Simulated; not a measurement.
# YBr2Pt2, revPBE: a self-consistent calculation at fixed positions

Program: an electronic-structure code (development build), plane waves with its own PAW datasets. The cell is a known structure type with other elements put in, then strained and with its atoms displaced. It was generated, and needn't be a real material.

## Input

Lengths are in Å, energies in eV and positions fractional. Keys for the starting density, mixing and convergence are left out.

```yaml
crystal:
  lattice:
    - [-0.123532, 4.616497, 0.02859]
    - [4.580766, -0.123532, 0.046113]
    - [2.174235, 2.212765, -5.57793]
  atoms:
    - { symbol: "Y", position: [0.022313, 0.994454, 0.002019] }
    - { symbol: Br, position: [0.385289, 0.376403, 0.252011] }
    - { symbol: Br, position: [0.643513, 0.631088, 0.748564] }
    - { symbol: Pt, position: [0.768341, 0.262077, 0.485225] }
    - { symbol: Pt, position: [0.238828, 0.738536, 0.519319] }
kpoints:
  mp_grid: { grid: [4, 4, 3], shift: [0.5, 0.5, 0.5] }
magnetization:
  spin_polarized: false
scf:
  occupations: { method: fermi_dirac }
  lower_state_search: "off"
hamiltonian:
  pseudopotentials: { kind: paw }
  xc: revpbe
basis:
  ecutwfc: 420
```

## Result

- Free energy: -34493.0750 eV per cell, -6898.6150 eV per atom (its zero depends on the PAW datasets)
- Energy extrapolated to zero smearing: -34493.0200 eV per cell
- Valence electrons: 61
- k-points at the start of the run: 24
- Spin: not polarised

Electrons near each atom are the smooth valence density's integral over a sphere (radii in Å: Y 1.40, Br 1.40, Pt 1.40). The spheres may overlap, only waves up to 11 Å⁻¹ are summed, and the values aren't ionic charges.

| Atom | Electrons |
|---|---|
| Y 1 | 8.56 |
| Br 2 | 6.15 |
| Br 3 | 6.17 |
| Pt 4 | 16.84 |
| Pt 5 | 16.84 |

Long-wave Fourier components of the smooth valence density, as its integral over the cell times exp(-iG·r), in electrons:

| h k l | d, Å | Re | Im |
|---|---|---|---|
| 0 0 1 | 5.614 | -22.6 | 0.33 |
| 1 0 0 | 4.285 | 3.52 | -0.51 |
| 0 1 0 | 4.267 | -1.20 | 0.40 |
| 1 0 1 | 4.246 | 1.07 | -0.51 |
| 0 1 1 | 4.207 | -0.18 | 0.34 |
| 1 -1 0 | 3.339 | -11.5 | -0.98 |
| 1 1 1 | 3.164 | -11.3 | -0.48 |
| 0 1 -1 | 2.926 | 12.5 | 0.21 |
| 1 0 -1 | 2.925 | 4.43 | -0.92 |
| 1 0 2 | 2.888 | 5.75 | -0.99 |
| 1 -1 1 | 2.877 | 25.7 | -1.65 |
| 0 1 2 | 2.869 | 11.3 | -0.13 |
| 1 -1 -1 | 2.863 | 25.4 | -0.91 |
| 0 0 2 | 2.807 | 19.6 | -0.67 |

This state isn't known to be the ground state.
